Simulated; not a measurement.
# Cu2FeGeIr4, PBE0: a self-consistent calculation at fixed positions

Program: an electronic-structure code (development build), plane waves with its own PAW datasets. The cell is a known structure type with other elements put in, at an estimated volume. It was generated, and needn't be a real material.

## Input

Lengths are in Å, energies in eV and positions fractional. Keys for the starting density, mixing and convergence are left out.

```yaml
crystal:
  lattice:
    - [0.0, 4.879213, 0.0]
    - [4.879213, 0.0, 0.0]
    - [2.439607, 2.439607, -4.815073]
  atoms:
    - { symbol: Cu, position: [0.75, 0.25, 0.5] }
    - { symbol: Cu, position: [0.25, 0.75, 0.5] }
    - { symbol: Fe, position: [0.0, 0.0, 0.0] }
    - { symbol: Ge, position: [0.5, 0.5, 0.0] }
    - { symbol: Ir, position: [0.1345, 0.1345, 0.249] }
    - { symbol: Ir, position: [0.8655, 0.3835, 0.751] }
    - { symbol: Ir, position: [0.6165, 0.6165, 0.249] }
    - { symbol: Ir, position: [0.3835, 0.8655, 0.751] }
kpoints:
  mp_grid: { grid: [3, 3, 2], shift: [0, 0, 0] }
magnetization:
  spin_polarized: false
scf:
  occupations: { method: fermi_dirac }
hamiltonian:
  pseudopotentials: { kind: paw }
  xc: pbe0
basis:
  ecutwfc: 420
```

## Result

The hybrid ran on the mesh above. Its free energy and density were then corrected to a 4×4×4 mesh, by adding the change that a PBE run showed between the two meshes.

- Free energy: -69739.4200 eV per cell, -8717.4275 eV per atom (its zero depends on the PAW datasets)
- Valence electrons: 136
- k-points at the start of the run: 8
- Spin: not polarised

Electrons near each atom are the smooth valence density's integral over a sphere (radii in Å: Cu 1.40, Fe 1.40, Ge 1.40, Ir 1.40). The spheres may overlap, only waves up to 11 Å⁻¹ are summed, and the values aren't ionic charges.

| Atom | Electrons |
|---|---|
| Cu 1 | 20.65 |
| Cu 2 | 20.65 |
| Fe 3 | 17.25 |
| Ge 4 | 15.92 |
| Ir 5 | 16.88 |
| Ir 6 | 16.89 |
| Ir 7 | 16.89 |
| Ir 8 | 16.89 |

Long-wave Fourier components of the smooth valence density, as its integral over the cell times exp(-iG·r), in electrons:

| h k l | d, Å | Re | Im |
|---|---|---|---|
| 0 0 1 | 4.815 | -7.73 | 0.00 |
| 0 1 0 | 4.352 | -0.14 | 0.00 |
| 0 1 1 | 4.352 | -0.14 | 0.00 |
| 1 0 0 | 4.352 | -0.14 | 0.00 |
| 1 0 1 | 4.352 | -0.14 | 0.00 |
| 1 1 1 | 3.450 | -7.96 | -0.01 |
| 1 -1 0 | 3.450 | -7.97 | 0.00 |
| 1 1 0 | 2.804 | 48.5 | -37.1 |
| 1 1 2 | 2.804 | 48.5 | 37.0 |
| 1 -1 -1 | 2.804 | 48.5 | 37.0 |
| 1 -1 1 | 2.804 | 48.5 | -37.0 |
| 0 1 2 | 2.682 | 2.92 | 0.00 |
| 0 1 -1 | 2.682 | 2.91 | 0.00 |
| 1 0 -1 | 2.682 | 2.91 | 0.00 |

This state isn't known to be the ground state.
